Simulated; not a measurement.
# N2VFeO6, PBE +U: a self-consistent calculation at fixed positions

Program: an electronic-structure code (development build), plane waves with its own PAW datasets. The cell is a known structure type with other elements put in, at an estimated volume. It was generated, and needn't be a real material.

## Input

Lengths are in Å, energies in eV and positions fractional. Keys for the starting density, mixing and convergence are left out.

```yaml
crystal:
  lattice:
    - [0.0, 4.823293, 0.0]
    - [4.823293, 0.0, 0.0]
    - [2.411646, 2.411646, -3.42202]
  atoms:
    - { symbol: "N", position: [0.75, 0.25, 0.5], spin: 0.0 }
    - { symbol: "N", position: [0.25, 0.75, 0.5], spin: 0.0 }
    - { symbol: V, position: [0.5, 0.5, 0.0], spin: 2.0 }
    - { symbol: Fe, position: [0.0, 0.0, 0.0], spin: 4.0 }
    - { symbol: O, position: [0.235, 0.235, 0.53], spin: 0.0 }
    - { symbol: O, position: [0.765, 0.765, 0.47], spin: 0.0 }
    - { symbol: O, position: [0.248, 0.248, 0.0], spin: 0.0 }
    - { symbol: O, position: [0.248, 0.752, 0.0], spin: 0.0 }
    - { symbol: O, position: [0.752, 0.752, 0.0], spin: 0.0 }
    - { symbol: O, position: [0.752, 0.248, 0.0], spin: 0.0 }
kpoints:
  mp_grid: { grid: [5, 5, 5], shift: [0.0, 0.0, 0.5] }
magnetization:
  spin_polarized: true
scf:
  occupations: { method: fermi_dirac }
hamiltonian:
  pseudopotentials: { kind: paw }
  xc: pbe
  hubbard:
    projectors: all-electron-ortho-atomic
    sites:
      - { species: Fe, l: d, u_eff: 2.0 }
      - { species: V, l: d, u_eff: 6.43 }
    double_counting: amf
basis:
  ecutwfc: 420
```

## Result

- Free energy: -11544.7610 eV per cell, -1154.4761 eV per atom (its zero depends on the PAW datasets)
- Energy extrapolated to zero smearing: -11544.6671 eV per cell
- Valence electrons: 75
- k-points at the start of the run: 18
- Spin: collinear
- Total spin moment of the cell: about 1.7 μB

Electrons near each atom are the smooth valence density's integral over a sphere (radii in Å: N 1.02, V 1.40, Fe 1.40, O 0.95). The spheres may overlap, only waves up to 11 Å⁻¹ are summed, and the values aren't ionic charges. The spin moments are the program's own, from other spheres that don't overlap.

| Atom | Electrons | Spin moment, μB |
|---|---|---|
| N 1 | 4.09 | 1.76 |
| N 2 | 4.09 | 1.76 |
| V 3 | 15.78 | 0.22 |
| Fe 4 | 20.86 | -1.00 |
| O 5 | 5.82 | -0.19 |
| O 6 | 5.82 | -0.19 |
| O 7 | 5.81 | -0.17 |
| O 8 | 5.81 | -0.17 |
| O 9 | 5.81 | -0.17 |
| O 10 | 5.81 | -0.17 |

Long-wave Fourier components of the smooth valence density, as its integral over the cell times exp(-iG·r), in electrons:

| h k l | d, Å | Re | Im |
|---|---|---|---|
| 0 1 0 | 3.943 | 4.28 | 0.00 |
| 0 1 1 | 3.943 | 4.28 | 0.00 |
| 1 0 0 | 3.943 | 4.28 | 0.00 |
| 1 0 1 | 3.943 | 4.28 | 0.00 |
| 0 0 1 | 3.422 | 23.6 | 0.00 |
| 1 1 1 | 3.411 | 23.4 | 0.00 |
| 1 -1 0 | 3.411 | 23.4 | 0.00 |
| 1 1 0 | 2.416 | 14.3 | 0.00 |
| 1 -1 -1 | 2.416 | 14.3 | 0.00 |
| 1 1 2 | 2.416 | 14.3 | 0.00 |
| 1 -1 1 | 2.416 | 14.3 | 0.00 |
| 0 2 1 | 2.412 | 14.1 | 0.00 |
| 2 0 1 | 2.412 | 14.1 | 0.00 |
| 0 1 2 | 2.062 | 1.09 | 0.00 |

This state isn't known to be the ground state.
